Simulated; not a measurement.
# TbIn3, PBE: a self-consistent calculation at fixed positions

Program: an electronic-structure code (development build), plane waves with its own PAW datasets. The cell is a known structure type with other elements put in, then strained and with its atoms displaced. It was generated, and needn't be a real material.

## Input

Lengths are in Å, energies in eV and positions fractional. Keys for the starting density, mixing and convergence are left out.

```yaml
crystal:
  lattice:
    - [4.730446, 0.006638, -0.001945]
    - [0.006638, 4.750834, -0.010084]
    - [-0.001945, -0.010084, 4.746831]
  atoms:
    - { symbol: Tb, position: [0.96898, 0.058015, 0.97644] }
    - { symbol: In, position: [0.916531, 0.524084, 0.506811] }
    - { symbol: In, position: [0.503731, 0.117482, 0.452401] }
    - { symbol: In, position: [0.475232, 0.408688, 0.928264] }
kpoints:
  mp_grid: { grid: [4, 4, 4], shift: [0.5, 0.0, 0.0] }
magnetization:
  spin_polarized: false
scf:
  occupations: { method: fermi_dirac }
  lower_state_search: "off"
hamiltonian:
  pseudopotentials: { kind: paw }
  xc: pbe
basis:
  ecutwfc: 420
```

## Result

- Free energy: -26732.4323 eV per cell, -6683.1081 eV per atom (its zero depends on the PAW datasets)
- Energy extrapolated to zero smearing: -26732.0134 eV per cell
- Valence electrons: 58
- k-points at the start of the run: 32
- Spin: not polarised

Electrons near each atom are the smooth valence density's integral over a sphere (radii in Å: Tb 1.40, In 1.40). The spheres may overlap, only waves up to 11 Å⁻¹ are summed, and the values aren't ionic charges.

| Atom | Electrons |
|---|---|
| Tb 1 | 16.92 |
| In 2 | 11.49 |
| In 3 | 11.59 |
| In 4 | 11.64 |

Long-wave Fourier components of the smooth valence density, as its integral over the cell times exp(-iG·r), in electrons:

| h k l | d, Å | Re | Im |
|---|---|---|---|
| 0 1 0 | 4.751 | 3.05 | -16.3 |
| 0 0 1 | 4.747 | 4.23 | 4.09 |
| 1 0 0 | 4.730 | 3.43 | 6.68 |
| 0 1 -1 | 3.365 | 6.70 | -1.03 |
| 1 1 0 | 3.357 | 4.83 | 6.07 |
| 1 0 -1 | 3.352 | 5.48 | -4.07 |
| 0 1 1 | 3.351 | 8.57 | -7.92 |
| 1 0 1 | 3.349 | 5.63 | -2.05 |
| 1 -1 0 | 3.347 | 5.43 | -7.23 |
| 1 1 -1 | 2.745 | 26.6 | -4.72 |
| 1 -1 1 | 2.739 | 24.3 | 17.2 |
| 1 1 1 | 2.736 | 26.1 | 5.29 |
| 1 -1 -1 | 2.732 | 25.8 | 6.37 |
| 0 2 0 | 2.375 | 15.6 | -8.63 |

This state isn't known to be the ground state.
